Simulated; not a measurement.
# Re4N8, PBE: a self-consistent calculation at fixed positions

Program: an electronic-structure code (development build), plane waves with its own PAW datasets. The cell is strained, with displaced atoms. It was generated, and needn't be a real material.

## Input

Lengths are in Å, energies in eV and positions fractional. Keys for the starting density, mixing and convergence are left out.

```yaml
crystal:
  lattice:
    - [3.585359, 0.011387, -0.049444]
    - [0.020124, 6.389698, -0.00938]
    - [-1.854624, -0.012431, 4.631693]
  atoms:
    - { symbol: Re, position: [0.356273, 0.344849, 0.201863] }
    - { symbol: Re, position: [0.644664, 0.837629, 0.30139] }
    - { symbol: Re, position: [0.656407, 0.656588, 0.805781] }
    - { symbol: Re, position: [0.354255, 0.157409, 0.691063] }
    - { symbol: "N", position: [0.188251, 0.03487, 0.031845] }
    - { symbol: "N", position: [0.80526, 0.535634, 0.469456] }
    - { symbol: "N", position: [0.807174, 0.960087, 0.974155] }
    - { symbol: "N", position: [0.192085, 0.45756, 0.527798] }
    - { symbol: "N", position: [0.260561, 0.638517, 0.018833] }
    - { symbol: "N", position: [0.74469, 0.14093, 0.478611] }
    - { symbol: "N", position: [0.745537, 0.364756, 0.974793] }
    - { symbol: "N", position: [0.252089, 0.860681, 0.525338] }
kpoints:
  mp_grid: { grid: [5, 3, 4], shift: [0.5, 0.0, 0.5] }
magnetization:
  spin_polarized: false
scf:
  occupations: { method: fermi_dirac }
  lower_state_search: "off"
hamiltonian:
  pseudopotentials: { kind: paw }
  xc: pbe
basis:
  ecutwfc: 420
```

## Result

- Free energy: -46542.0674 eV per cell, -3878.5056 eV per atom (its zero depends on the PAW datasets)
- Energy extrapolated to zero smearing: -46542.0529 eV per cell
- Valence electrons: 100
- k-points at the start of the run: 30
- Spin: not polarised

Electrons near each atom are the smooth valence density's integral over a sphere (radii in Å: Re 1.40, N 1.02). The spheres may overlap, only waves up to 11 Å⁻¹ are summed, and the values aren't ionic charges.

| Atom | Electrons |
|---|---|
| Re 1 | 14.42 |
| Re 2 | 14.39 |
| Re 3 | 14.42 |
| Re 4 | 14.38 |
| N 5 | 5.33 |
| N 6 | 5.37 |
| N 7 | 5.37 |
| N 8 | 5.35 |
| N 9 | 5.18 |
| N 10 | 5.15 |
| N 11 | 5.14 |
| N 12 | 5.13 |

Long-wave Fourier components of the smooth valence density, as the integral over the cell of the density times exp(-iG·r), in electrons:

| h k l | d, Å | Re | Im |
|---|---|---|---|
| 0 1 0 | 6.390 | -0.66 | 0.26 |
| 0 0 1 | 4.606 | -0.42 | -0.32 |
| 0 1 -1 | 3.741 | -2.62 | 0.89 |
| 0 1 1 | 3.731 | -2.42 | 1.28 |
| 1 0 -1 | 3.372 | 0.63 | 0.11 |
| 1 0 0 | 3.310 | -17.0 | 0.44 |
| 0 2 0 | 3.195 | -4.15 | 0.33 |
| 1 1 -1 | 2.990 | -3.68 | 0.14 |
| 1 -1 -1 | 2.973 | -4.78 | 0.85 |
| 1 1 0 | 2.945 | -14.0 | -0.28 |
| 1 -1 0 | 2.933 | 14.3 | -0.67 |
| 0 2 -1 | 2.628 | -20.8 | -0.15 |
| 0 2 1 | 2.622 | 21.9 | 0.19 |
| 1 0 -2 | 2.364 | 32.6 | -0.29 |

This state isn't known to be the ground state.
